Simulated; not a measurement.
# GeRbI3, r2SCAN: a self-consistent calculation at fixed positions

Program: an electronic-structure code (development build), plane waves with its own PAW datasets. The cell matches entry 1535399 of the Crystallography Open Database, at 0.974 times its volume per atom.

## Input

Lengths are in Å, energies in eV and positions fractional. Keys for the starting density, mixing and convergence are left out.

```yaml
crystal:
  lattice:
    - [5.942382, 0.0, 0.0]
    - [0.0, 5.942382, 0.0]
    - [0.0, 0.0, 5.942382]
  atoms:
    - { symbol: Ge, position: [0.0, 0.0, 0.0] }
    - { symbol: Rb, position: [0.5, 0.5, 0.5] }
    - { symbol: I, position: [0.5, 0.0, 0.0] }
    - { symbol: I, position: [0.0, 0.5, 0.0] }
    - { symbol: I, position: [0.0, 0.0, 0.5] }
kpoints:
  mp_grid: { grid: [3, 3, 3], shift: [0.0, 0.0, 0.0] }
magnetization:
  spin_polarized: false
scf:
  occupations: { method: cold, width: 0.1626 }
  lower_state_search: "off"
hamiltonian:
  pseudopotentials: { kind: paw }
  xc: r2scan
basis:
  ecutwfc: 500
```

## Result

- Free energy: -30169.4787 eV per cell, -6033.8957 eV per atom (its zero depends on the PAW datasets)
- Energy extrapolated to zero smearing: -30169.4787 eV per cell
- Valence electrons: 74
- k-points at the start of the run: 4
- Spin: not polarised

Electrons near each atom are the smooth valence density's integral over a sphere (radii in Å: Ge 1.40, Rb 1.40, I 1.40). The spheres may overlap, only waves up to 11 Å⁻¹ are summed, and the values aren't ionic charges.

| Atom | Electrons |
|---|---|
| Ge 1 | 12.47 |
| Rb 2 | 7.38 |
| I 3 | 15.07 |
| I 4 | 15.07 |
| I 5 | 15.07 |

Long-wave Fourier components of the smooth valence density, as the integral over the cell of the density times exp(-iG·r), in electrons:

| h k l | d, Å | Re | Im |
|---|---|---|---|
| 0 0 1 | 5.942 | 20.0 | 0.00 |
| 0 1 0 | 5.942 | 20.0 | 0.00 |
| 1 0 0 | 5.942 | 20.0 | 0.00 |
| 0 1 1 | 4.202 | 4.02 | 0.00 |
| 0 1 -1 | 4.202 | 4.02 | 0.00 |
| 1 0 1 | 4.202 | 4.02 | 0.00 |
| 1 0 -1 | 4.202 | 4.02 | 0.00 |
| 1 1 0 | 4.202 | 4.02 | 0.00 |
| 1 -1 0 | 4.202 | 4.02 | 0.00 |
| 1 1 1 | 3.431 | -28.3 | 0.00 |
| 1 1 -1 | 3.431 | -28.3 | 0.00 |
| 1 -1 1 | 3.431 | -28.3 | 0.00 |
| 1 -1 -1 | 3.431 | -28.3 | 0.00 |
| 0 0 2 | 2.971 | 43.7 | 0.00 |

This state isn't known to be the ground state.
